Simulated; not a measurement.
# BiSc3Ge, r2SCAN: a self-consistent calculation at fixed positions

Program: an electronic-structure code (development build), plane waves with its own PAW datasets. The cell is a known structure type with other elements put in, then strained and with its atoms displaced. It was generated, and needn't be a real material.

## Input

Lengths are in Å, energies in eV and positions fractional. Keys for the starting density, mixing and convergence are left out.

```yaml
crystal:
  lattice:
    - [4.676977, -0.00079, -0.028536]
    - [-0.00079, 4.677109, -0.02032]
    - [-0.028536, -0.02032, 4.655949]
  atoms:
    - { symbol: Bi, position: [0.998876, 0.954297, 0.993814] }
    - { symbol: Sc, position: [0.990429, 0.505029, 0.51562] }
    - { symbol: Sc, position: [0.515851, 0.9662, 0.497275] }
    - { symbol: Sc, position: [0.496851, 0.501534, 0.004881] }
    - { symbol: Ge, position: [0.487866, 0.490732, 0.504391] }
kpoints:
  mp_grid: { grid: [4, 4, 4], shift: [0.5, 0.0, 0.5] }
magnetization:
  spin_polarized: false
scf:
  occupations: { method: fermi_dirac }
  lower_state_search: "off"
hamiltonian:
  pseudopotentials: { kind: paw }
  xc: r2scan
basis:
  ecutwfc: 500
```

## Result

- Free energy: -23136.2030 eV per cell, -4627.2406 eV per atom (its zero depends on the PAW datasets)
- Energy extrapolated to zero smearing: -23136.1517 eV per cell
- Valence electrons: 62
- k-points at the start of the run: 32
- Spin: not polarised

Electrons near each atom are the smooth valence density's integral over a sphere (radii in Å: Bi 1.40, Sc 1.40, Ge 1.40). The spheres may overlap, only waves up to 11 Å⁻¹ are summed, and the values aren't ionic charges.

| Atom | Electrons |
|---|---|
| Bi 1 | 12.97 |
| Sc 2 | 9.84 |
| Sc 3 | 9.88 |
| Sc 4 | 9.86 |
| Ge 5 | 14.18 |

Long-wave Fourier components of the smooth valence density, as its integral over the cell times exp(-iG·r), in electrons:

| h k l | d, Å | Re | Im |
|---|---|---|---|
| 0 1 0 | 4.677 | -9.84 | 4.67 |
| 1 0 0 | 4.677 | -9.14 | 0.36 |
| 0 0 1 | 4.656 | -9.17 | 1.20 |
| 1 0 -1 | 3.320 | 12.4 | -1.45 |
| 0 1 -1 | 3.314 | 12.2 | 2.02 |
| 1 -1 0 | 3.308 | 12.4 | -0.54 |
| 1 1 0 | 3.306 | 11.9 | 3.02 |
| 0 1 1 | 3.285 | 12.0 | 0.91 |
| 1 0 1 | 3.279 | 12.3 | 0.67 |
| 1 1 -1 | 2.715 | 15.0 | 1.81 |
| 1 -1 -1 | 2.700 | 14.3 | -3.02 |
| 1 -1 1 | 2.693 | 14.6 | -3.28 |
| 1 1 1 | 2.677 | 14.5 | 1.49 |
| 0 2 0 | 2.338 | 27.4 | 5.55 |

This state isn't known to be the ground state.
